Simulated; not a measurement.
# Ru3Zr3Ge3, PBE: a self-consistent calculation at fixed positions

Program: an electronic-structure code (development build), plane waves with its own PAW datasets. The cell is a known structure type with other elements put in, then strained and with its atoms displaced. It was generated, and needn't be a real material.

## Input

Lengths are in Å, energies in eV and positions fractional. Keys for the starting density, mixing and convergence are left out.

```yaml
crystal:
  lattice:
    - [3.474927, 5.943926, -0.01434]
    - [-3.424053, 5.914554, 0.000144]
    - [-0.007957, -0.004502, 3.727659]
  atoms:
    - { symbol: Ru, position: [0.247716, 0.748443, 0.0031] }
    - { symbol: Ru, position: [0.751373, 0.997767, 0.987588] }
    - { symbol: Ru, position: [0.999427, 0.247914, 0.008928] }
    - { symbol: Zr, position: [0.584057, 0.418467, 0.494395] }
    - { symbol: Zr, position: [0.41802, 0.997555, 0.49638] }
    - { symbol: Zr, position: [0.005301, 0.57531, 0.510903] }
    - { symbol: Ge, position: [0.998528, 0.995151, 0.497645] }
    - { symbol: Ge, position: [0.337715, 0.331667, 0.997343] }
    - { symbol: Ge, position: [0.663035, 0.668272, 0.98798] }
kpoints:
  mp_grid: { grid: [3, 3, 5], shift: [0.5, 0.0, 0.5] }
magnetization:
  spin_polarized: false
scf:
  occupations: { method: fermi_dirac }
  lower_state_search: "off"
hamiltonian:
  pseudopotentials: { kind: paw }
  xc: pbe
basis:
  ecutwfc: 420
```

## Result

- Free energy: -43079.4688 eV per cell, -4786.6076 eV per atom (its zero depends on the PAW datasets)
- Energy extrapolated to zero smearing: -43079.3982 eV per cell
- Valence electrons: 126
- k-points at the start of the run: 23
- Spin: not polarised

Electrons near each atom are the smooth valence density's integral over a sphere (radii in Å: Ru 1.40, Zr 1.40, Ge 1.40). The spheres may overlap, only waves up to 11 Å⁻¹ are summed, and the values aren't ionic charges.

| Atom | Electrons |
|---|---|
| Ru 1 | 15.25 |
| Ru 2 | 15.25 |
| Ru 3 | 15.22 |
| Zr 4 | 10.02 |
| Zr 5 | 10.01 |
| Zr 6 | 10.00 |
| Ge 7 | 13.50 |
| Ge 8 | 13.42 |
| Ge 9 | 13.42 |

Long-wave Fourier components of the smooth valence density, as its integral over the cell times exp(-iG·r), in electrons:

| h k l | d, Å | Re | Im |
|---|---|---|---|
| 1 0 0 | 5.985 | 6.53 | -0.02 |
| 0 1 0 | 5.941 | 6.74 | 0.39 |
| 1 1 0 | 5.929 | 7.20 | 0.51 |
| 0 0 1 | 3.728 | 23.0 | 0.95 |
| 1 -1 0 | 3.449 | 12.0 | 9.33 |
| 2 1 0 | 3.442 | 12.8 | -8.29 |
| 1 2 0 | 3.417 | 11.8 | 9.59 |
| 1 0 -1 | 3.171 | -3.95 | 0.51 |
| 0 1 1 | 3.161 | -6.07 | -0.20 |
| 1 1 -1 | 3.159 | -3.70 | 1.41 |
| 1 0 1 | 3.157 | -6.86 | -0.39 |
| 0 1 -1 | 3.154 | -3.67 | 0.10 |
| 1 1 1 | 3.152 | -5.97 | -1.17 |
| 2 0 0 | 2.993 | 2.89 | -0.30 |

This state isn't known to be the ground state.
